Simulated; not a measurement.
# Br4Ag2, HSE06: a self-consistent calculation at fixed positions

Program: an electronic-structure code (development build), plane waves with its own PAW datasets. The cell is a known structure type with other elements put in, then strained and with its atoms displaced. It was generated, and needn't be a real material.

## Input

Lengths are in Å, energies in eV and positions fractional. Keys for the starting density, mixing and convergence are left out.

```yaml
crystal:
  lattice:
    - [1.93192, 3.320979, -0.095462]
    - [-1.96742, 3.341475, -0.072061]
    - [-0.073762, -0.304865, 12.168039]
  atoms:
    - { symbol: Br, position: [0.329979, 0.375687, 0.985904] }
    - { symbol: Br, position: [0.692513, 0.604555, 0.504464] }
    - { symbol: Ag, position: [0.358231, 0.280495, 0.377274] }
    - { symbol: Ag, position: [0.6746, 0.655709, 0.867458] }
    - { symbol: Br, position: [0.011264, 0.981198, 0.28204] }
    - { symbol: Br, position: [0.956703, 0.102877, 0.733289] }
kpoints:
  mp_grid: { grid: [3, 3, 1], shift: [0, 0, 0] }
magnetization:
  spin_polarized: false
scf:
  occupations: { method: fermi_dirac }
hamiltonian:
  pseudopotentials: { kind: paw }
  xc: hse06
basis:
  ecutwfc: 420
```

## Result

The hybrid ran on the mesh above. Its free energy and density were then corrected to a 5×5×2 mesh, by adding the change that a PBE run showed between the two meshes.

- Free energy: -26327.6547 eV per cell, -4387.9424 eV per atom (its zero depends on the PAW datasets)
- Valence electrons: 66
- k-points at the start of the run: 5
- Spin: not polarised

Electrons near each atom are the smooth valence density's integral over a sphere (radii in Å: Br 1.40, Ag 1.40). The spheres may overlap, only waves up to 11 Å⁻¹ are summed, and the values aren't ionic charges.

| Atom | Electrons |
|---|---|
| Br 1 | 6.08 |
| Br 2 | 6.04 |
| Ag 3 | 18.18 |
| Ag 4 | 18.04 |
| Br 5 | 6.21 |
| Br 6 | 6.04 |

Long-wave Fourier components of the smooth valence density, as its integral over the cell times exp(-iG·r), in electrons:

| h k l | d, Å | Re | Im |
|---|---|---|---|
| 0 0 1 | 12.156 | -2.85 | 1.68 |
| 0 0 2 | 6.078 | -0.62 | 35.4 |
| 0 0 3 | 4.052 | 1.76 | -1.19 |
| 0 1 0 | 3.381 | -9.21 | -4.13 |
| 1 0 0 | 3.348 | -10.9 | 2.36 |
| 1 1 0 | 3.328 | -10.6 | -2.56 |
| 0 1 -1 | 3.269 | 10.9 | 17.3 |
| 1 0 -1 | 3.258 | 17.4 | 8.38 |
| 1 1 -1 | 3.252 | -15.9 | -9.67 |
| 0 1 1 | 3.245 | -18.6 | 8.07 |
| 1 0 1 | 3.199 | -16.2 | 10.5 |
| 1 1 1 | 3.170 | 17.5 | -7.97 |
| 0 0 4 | 3.039 | -15.1 | -1.87 |
| 1 1 -2 | 2.983 | -6.77 | 15.7 |

This state isn't known to be the ground state.
